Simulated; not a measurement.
# O6CoLaBa2, PBEsol +U: a self-consistent calculation at fixed positions

Program: an electronic-structure code (development build), plane waves with its own PAW datasets. The cell is a known structure type with other elements put in, at an estimated volume. It was generated, and needn't be a real material.

## Input

Lengths are in Å, energies in eV and positions fractional. Keys for the starting density, mixing and convergence are left out.

```yaml
crystal:
  lattice:
    - [2.980592, 2.980151, 4.209391]
    - [2.980592, -2.980151, 4.209391]
    - [3.031728, 2.980151, -4.209391]
  atoms:
    - { symbol: O, position: [0.28, 0.582, 0.302] }
    - { symbol: O, position: [0.72, 0.418, 0.698] }
    - { symbol: Co, position: [0.5, 0.5, 0.0] }
    - { symbol: La, position: [0.0, 0.5, 0.5] }
    - { symbol: Ba, position: [0.7516, 0.9953, 0.2437] }
    - { symbol: Ba, position: [0.2484, 0.0047, 0.7563] }
    - { symbol: O, position: [0.271, 0.963, 0.192] }
    - { symbol: O, position: [0.229, 0.537, 0.808] }
    - { symbol: O, position: [0.729, 0.037, 0.808] }
    - { symbol: O, position: [0.771, 0.463, 0.192] }
kpoints:
  mp_grid: { grid: [4, 4, 4], shift: [0.5, 0.5, 0.5] }
magnetization:
  spin_polarized: true
scf:
  occupations: { method: fermi_dirac, width: 0.0681 }
hamiltonian:
  pseudopotentials: { kind: paw }
  xc: pbesol
  hubbard:
    projectors: all-electron-ortho-atomic
    sites: [{ species: Co, l: d, u_eff: 4.05 }]
    double_counting: amf
basis:
  ecutwfc: 420
```

## Result

- Free energy: -26352.4505 eV per cell, -2635.2451 eV per atom (its zero depends on the PAW datasets)
- Energy extrapolated to zero smearing: -26352.4028 eV per cell
- Valence electrons: 84
- k-points at the start of the run: 32 (the crystal's symmetry wasn't imposed)
- Spin: collinear
- Total spin moment of the cell: about 1.9 μB

Electrons near each atom are the smooth valence density's integral over a sphere (radii in Å: O 0.95, Co 1.39, La 1.40, Ba 1.40). The spheres may overlap, only waves up to 11 Å⁻¹ are summed, and the values aren't ionic charges. The spin moments are the program's own, from other spheres that don't overlap.

| Atom | Electrons | Spin moment, μB |
|---|---|---|
| O 1 | 5.58 | 0.18 |
| O 2 | 5.58 | 0.18 |
| Co 3 | 17.33 | 0.69 |
| La 4 | 8.53 | 0.01 |
| Ba 5 | 7.40 | 0.01 |
| Ba 6 | 7.40 | 0.01 |
| O 7 | 5.57 | 0.16 |
| O 8 | 5.57 | 0.16 |
| O 9 | 5.57 | 0.16 |
| O 10 | 5.57 | 0.16 |

Eigenvalues of the Hubbard occupation matrices (spin up; spin down):

- Co 3 3d: 0.45 0.47 0.99 0.99 1.00; 0.18 0.50 0.52 0.98 0.99

Long-wave Fourier components of the smooth valence density, as its integral over the cell times exp(-iG·r), in electrons:

| h k l | d, Å | Re | Im |
|---|---|---|---|
| 0 0 1 | 4.907 | 12.3 | 0.00 |
| 1 1 0 | 4.879 | 16.6 | 0.00 |
| 0 1 -1 | 4.865 | -9.40 | 0.00 |
| 1 0 0 | 4.865 | -9.40 | 0.00 |
| 0 1 0 | 4.233 | -18.5 | 0.00 |
| 1 0 1 | 4.233 | -18.5 | 0.00 |
| 1 1 -1 | 4.209 | 19.9 | 0.00 |
| 1 1 1 | 3.006 | 11.7 | 0.00 |
| 0 1 -2 | 2.991 | -14.3 | 0.00 |
| 1 0 -1 | 2.991 | -14.3 | 0.00 |
| 1 -1 1 | 2.980 | 14.1 | 0.00 |
| 1 2 -1 | 2.978 | -17.4 | 0.00 |
| 2 1 0 | 2.978 | -17.4 | 0.00 |
| 0 1 1 | 2.561 | -1.97 | 0.00 |

This state isn't known to be the ground state.
